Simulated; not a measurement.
# Ba2NaReO6, r2SCAN: a self-consistent calculation at fixed positions

Program: an electronic-structure code (development build), plane waves with its own PAW datasets. The cell is a crystal's, with a point defect. It was generated, and needn't be a real material.

## Input

Lengths are in Å, energies in eV and positions fractional. Keys for the starting density, mixing and convergence are left out.

```yaml
crystal:
  lattice:
    - [-0.044919, 4.121143, 4.113047]
    - [4.004254, 0.005004, 4.063124]
    - [4.087885, 4.154851, -0.078628]
  atoms:
    - { symbol: Ba, position: [0.494349, 0.496971, 0.506021] }
    - { symbol: Ba, position: [0.246939, 0.253034, 0.254692] }
    - { symbol: Na, position: [0.748613, 0.742789, 0.752235] }
    - { symbol: Re, position: [0.984978, 0.998757, 0.003706] }
    - { symbol: O, position: [0.77919, 0.22359, 0.240564] }
    - { symbol: O, position: [0.203757, 0.797443, 0.230838] }
    - { symbol: O, position: [0.227888, 0.763985, 0.794945] }
    - { symbol: O, position: [0.77165, 0.221153, 0.780194] }
    - { symbol: O, position: [0.231258, 0.220814, 0.778068] }
    - { symbol: O, position: [0.781404, 0.774149, 0.22052] }
kpoints:
  mp_grid: { grid: [4, 4, 4], shift: [0.5, 0.5, 0.0] }
magnetization:
  spin_polarized: false
scf:
  occupations: { method: fermi_dirac, width: 0.0569 }
  lower_state_search: "off"
hamiltonian:
  pseudopotentials: { kind: paw }
  xc: r2scan
basis:
  ecutwfc: 500
```

## Result

- Free energy: -27714.2580 eV per cell, -2771.4258 eV per atom (its zero depends on the PAW datasets)
- Energy extrapolated to zero smearing: -27714.2580 eV per cell
- Valence electrons: 80
- k-points at the start of the run: 32
- Spin: not polarised

Electrons near each atom are the smooth valence density's integral over a sphere (radii in Å: Ba 1.40, Na 1.40, Re 1.40, O 0.95). The spheres may overlap, only waves up to 11 Å⁻¹ are summed, and the values aren't ionic charges.

| Atom | Electrons |
|---|---|
| Ba 1 | 7.96 |
| Ba 2 | 7.36 |
| Na 3 | 8.13 |
| Re 4 | 15.56 |
| O 5 | 5.84 |
| O 6 | 5.84 |
| O 7 | 5.86 |
| O 8 | 5.86 |
| O 9 | 5.80 |
| O 10 | 5.89 |

Long-wave Fourier components of the smooth valence density, as the integral over the cell of the density times exp(-iG·r), in electrons:

| h k l | d, Å | Re | Im |
|---|---|---|---|
| 0 0 1 | 4.822 | 10.2 | 1.16 |
| 1 0 0 | 4.769 | 10.5 | 2.27 |
| 1 1 1 | 4.700 | 9.62 | -1.11 |
| 0 1 0 | 4.691 | 10.1 | 1.39 |
| 1 0 1 | 4.135 | 14.3 | -1.40 |
| 1 1 0 | 4.126 | 14.2 | 1.55 |
| 0 1 1 | 4.067 | 14.0 | -0.28 |
| 1 0 -1 | 2.943 | 12.9 | 2.09 |
| 0 1 -1 | 2.931 | 13.0 | 2.29 |
| 1 1 2 | 2.913 | 12.8 | 2.39 |
| 2 1 1 | 2.911 | 12.6 | 0.72 |
| 1 -1 0 | 2.886 | 13.0 | -0.45 |
| 1 2 1 | 2.852 | 12.1 | 1.00 |
| 1 1 -1 | 2.514 | 2.85 | 4.87 |

This state isn't known to be the ground state.
